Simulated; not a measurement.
# K2AlF5, a composed functional: a self-consistent calculation at fixed positions

Program: an electronic-structure code (development build), plane waves with its own PAW datasets. The cell is strained, with displaced atoms. It was generated, and needn't be a real material.

## Input

Lengths are in Å, energies in eV and positions fractional. Keys for the starting density, mixing and convergence are left out.

```yaml
crystal:
  lattice:
    - [6.149794, 0.107, -0.092035]
    - [0.107, 6.016319, -0.057441]
    - [-0.057072, -0.03562, 3.811118]
  atoms:
    - { symbol: K, position: [0.01553, 0.500052, 0.540079] }
    - { symbol: K, position: [0.514925, 0.004524, 0.478795] }
    - { symbol: Al, position: [0.008851, 0.983406, 0.946465] }
    - { symbol: F, position: [0.009177, 0.006867, 0.475197] }
    - { symbol: F, position: [0.218825, 0.236303, 0.029593] }
    - { symbol: F, position: [0.788372, 0.239643, 0.011935] }
    - { symbol: F, position: [0.806648, 0.774071, 0.969708] }
    - { symbol: F, position: [0.201526, 0.784085, 0.011545] }
kpoints:
  mp_grid: { grid: [2, 2, 4], shift: [0, 0, 0] }
magnetization:
  spin_polarized: false
scf:
  occupations: { method: fermi_dirac, width: 0.041 }
hamiltonian:
  pseudopotentials: { kind: paw }
  xc:
    exchange: pbe
    correlation: pbe
    exx: { coeff: 0.177, omega: 0.176 }
basis:
  ecutwfc: 420
```

## Result

The hybrid ran on the mesh above. Its free energy and density were then corrected to a 3×3×5 mesh, by adding the change that a PBE run showed between the two meshes.

- Free energy: -7667.0447 eV per cell, -958.3806 eV per atom (its zero depends on the PAW datasets)
- Valence electrons: 56
- k-points at the start of the run: 12
- Spin: not polarised

Electrons near each atom are the smooth valence density's integral over a sphere (radii in Å: K 1.40, Al 1.40, F 0.96). The spheres may overlap, only waves up to 11 Å⁻¹ are summed, and the values aren't ionic charges.

| Atom | Electrons |
|---|---|
| K 1 | 7.83 |
| K 2 | 7.80 |
| Al 3 | 4.05 |
| F 4 | 6.81 |
| F 5 | 6.72 |
| F 6 | 6.72 |
| F 7 | 6.77 |
| F 8 | 6.82 |

Long-wave Fourier components of the smooth valence density, as the integral over the cell of the density times exp(-iG·r), in electrons:

| h k l | d, Å | Re | Im |
|---|---|---|---|
| 1 0 0 | 6.145 | 15.8 | -0.67 |
| 0 1 0 | 6.013 | 11.8 | -0.62 |
| 1 1 0 | 4.374 | -4.72 | 1.65 |
| 1 -1 0 | 4.225 | -4.58 | -1.06 |
| 0 0 1 | 3.809 | 7.36 | -0.84 |
| 1 0 -1 | 3.281 | 3.01 | -1.16 |
| 0 1 -1 | 3.245 | -0.13 | 3.09 |
| 1 0 1 | 3.196 | -0.86 | 1.42 |
| 0 1 1 | 3.192 | -4.65 | -2.55 |
| 2 0 0 | 3.072 | -2.99 | -1.76 |
| 0 2 0 | 3.006 | -5.41 | 1.67 |
| 1 1 -1 | 2.923 | 6.53 | 2.18 |
| 1 -1 -1 | 2.840 | 4.86 | -1.76 |
| 1 1 1 | 2.825 | 4.34 | -1.81 |

This state isn't known to be the ground state.
